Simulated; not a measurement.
# P4Mn4Li4, r2SCAN: a self-consistent calculation at fixed positions

Program: an electronic-structure code (development build), plane waves with its own PAW datasets. The cell is a known structure type with other elements put in, then strained and with its atoms displaced. It was generated, and needn't be a real material.

## Input

Lengths are in Å, energies in eV and positions fractional. Keys for the starting density, mixing and convergence are left out.

```yaml
crystal:
  lattice:
    - [6.134684, -0.096252, -0.010232]
    - [-0.056737, 3.518506, 0.016409]
    - [-0.011574, 0.031487, 6.736721]
  atoms:
    - { symbol: P, position: [0.227657, 0.248253, 0.127153] }
    - { symbol: P, position: [0.278145, 0.756529, 0.624487] }
    - { symbol: P, position: [0.745861, 0.215542, 0.381667] }
    - { symbol: P, position: [0.781938, 0.71908, 0.878874] }
    - { symbol: Mn, position: [0.97837, 0.257539, 0.661781] }
    - { symbol: Mn, position: [0.53521, 0.779199, 0.163162] }
    - { symbol: Mn, position: [0.482391, 0.252656, 0.818386] }
    - { symbol: Mn, position: [0.02325, 0.750266, 0.319864] }
    - { symbol: Li, position: [0.854399, 0.270619, 0.058112] }
    - { symbol: Li, position: [0.654308, 0.752112, 0.552138] }
    - { symbol: Li, position: [0.346588, 0.249868, 0.445194] }
    - { symbol: Li, position: [0.138618, 0.756614, 0.936622] }
kpoints:
  mp_grid: { grid: [3, 5, 3], shift: [0.0, 0.0, 0.5] }
magnetization:
  spin_polarized: false
scf:
  occupations: { method: fermi_dirac, width: 0.0303 }
  lower_state_search: "off"
hamiltonian:
  pseudopotentials: { kind: paw }
  xc: r2scan
basis:
  ecutwfc: 500
```

## Result

- Free energy: -19471.6970 eV per cell, -1622.6414 eV per atom (its zero depends on the PAW datasets)
- Energy extrapolated to zero smearing: -19471.6675 eV per cell
- Valence electrons: 92
- k-points at the start of the run: 23
- Spin: not polarised

Electrons near each atom are the smooth valence density's integral over a sphere (radii in Å: P 1.39, Mn 1.40, Li 1.40). The spheres may overlap, only waves up to 11 Å⁻¹ are summed, and the values aren't ionic charges.

| Atom | Electrons |
|---|---|
| P 1 | 4.71 |
| P 2 | 4.76 |
| P 3 | 4.83 |
| P 4 | 4.77 |
| Mn 5 | 14.49 |
| Mn 6 | 14.39 |
| Mn 7 | 14.42 |
| Mn 8 | 14.51 |
| Li 9 | 3.90 |
| Li 10 | 3.83 |
| Li 11 | 3.78 |
| Li 12 | 3.80 |

Long-wave Fourier components of the smooth valence density, as its integral over the cell times exp(-iG·r), in electrons:

| h k l | d, Å | Re | Im |
|---|---|---|---|
| 0 0 1 | 6.737 | -0.40 | 0.04 |
| 1 0 0 | 6.132 | 1.02 | 1.45 |
| 1 0 -1 | 4.542 | -17.5 | 2.44 |
| 1 0 1 | 4.528 | -16.4 | -0.94 |
| 0 1 0 | 3.517 | 1.42 | -0.15 |
| 0 0 2 | 3.368 | -17.9 | -2.69 |
| 0 1 1 | 3.130 | 29.6 | -0.60 |
| 0 1 -1 | 3.106 | -28.8 | 4.80 |
| 1 -1 0 | 3.094 | -1.79 | -0.19 |
| 2 0 0 | 3.066 | 30.7 | -1.65 |
| 1 1 0 | 3.010 | -3.05 | 0.35 |
| 1 0 -2 | 2.956 | -2.15 | 0.15 |
| 1 0 2 | 2.948 | 2.77 | 0.77 |
| 1 -1 -1 | 2.822 | -0.01 | -1.35 |

This state isn't known to be the ground state.
